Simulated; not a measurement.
# CsIO3, PBE: a self-consistent calculation at fixed positions

Program: an electronic-structure code (development build), plane waves with its own PAW datasets. The cell is a known structure type with other elements put in, at an estimated volume. It was generated, and needn't be a real material.

## Input

Lengths are in Å, energies in eV and positions fractional. Keys for the starting density, mixing and convergence are left out.

```yaml
crystal:
  lattice:
    - [4.544031, 0.0, 0.0]
    - [0.0, 4.544031, 0.0]
    - [0.0, 0.0, 4.544031]
  atoms:
    - { symbol: Cs, position: [0.0, 0.0, 0.0] }
    - { symbol: I, position: [0.5, 0.5, 0.5] }
    - { symbol: O, position: [0.5, 0.5, 0.0] }
    - { symbol: O, position: [0.0, 0.5, 0.5] }
    - { symbol: O, position: [0.5, 0.0, 0.5] }
kpoints:
  mp_grid: { grid: [4, 4, 4], shift: [0.5, 0.5, 0.5] }
magnetization:
  spin_polarized: false
scf:
  occupations: { method: fermi_dirac, width: 0.0522 }
  lower_state_search: "off"
hamiltonian:
  pseudopotentials: { kind: paw }
  xc: pbe
basis:
  ecutwfc: 420
```

## Result

- Free energy: -14881.0374 eV per cell, -2976.2075 eV per atom (its zero depends on the PAW datasets)
- Energy extrapolated to zero smearing: -14881.0374 eV per cell
- Valence electrons: 44
- k-points at the start of the run: 4
- Spin: not polarised

Electrons near each atom are the smooth valence density's integral over a sphere (radii in Å: Cs 1.40, I 1.40, O 0.95). The spheres may overlap, only waves up to 11 Å⁻¹ are summed, and the values aren't ionic charges.

| Atom | Electrons |
|---|---|
| Cs 1 | 6.72 |
| I 2 | 14.69 |
| O 3 | 5.47 |
| O 4 | 5.47 |
| O 5 | 5.47 |

Long-wave Fourier components of the smooth valence density, as its integral over the cell times exp(-iG·r), in electrons:

| h k l | d, Å | Re | Im |
|---|---|---|---|
| 0 0 1 | 4.544 | -12.7 | 0.00 |
| 0 1 0 | 4.544 | -12.7 | 0.00 |
| 1 0 0 | 4.544 | -12.7 | 0.00 |
| 0 1 1 | 3.213 | 9.08 | 0.00 |
| 0 1 -1 | 3.213 | 9.08 | 0.00 |
| 1 0 1 | 3.213 | 9.08 | 0.00 |
| 1 0 -1 | 3.213 | 9.08 | 0.00 |
| 1 1 0 | 3.213 | 9.08 | 0.00 |
| 1 -1 0 | 3.213 | 9.08 | 0.00 |
| 1 1 1 | 2.623 | 5.41 | 0.00 |
| 1 1 -1 | 2.623 | 5.41 | 0.00 |
| 1 -1 1 | 2.623 | 5.41 | 0.00 |
| 1 -1 -1 | 2.623 | 5.41 | 0.00 |
| 0 0 2 | 2.272 | 19.3 | 0.00 |

This state isn't known to be the ground state.
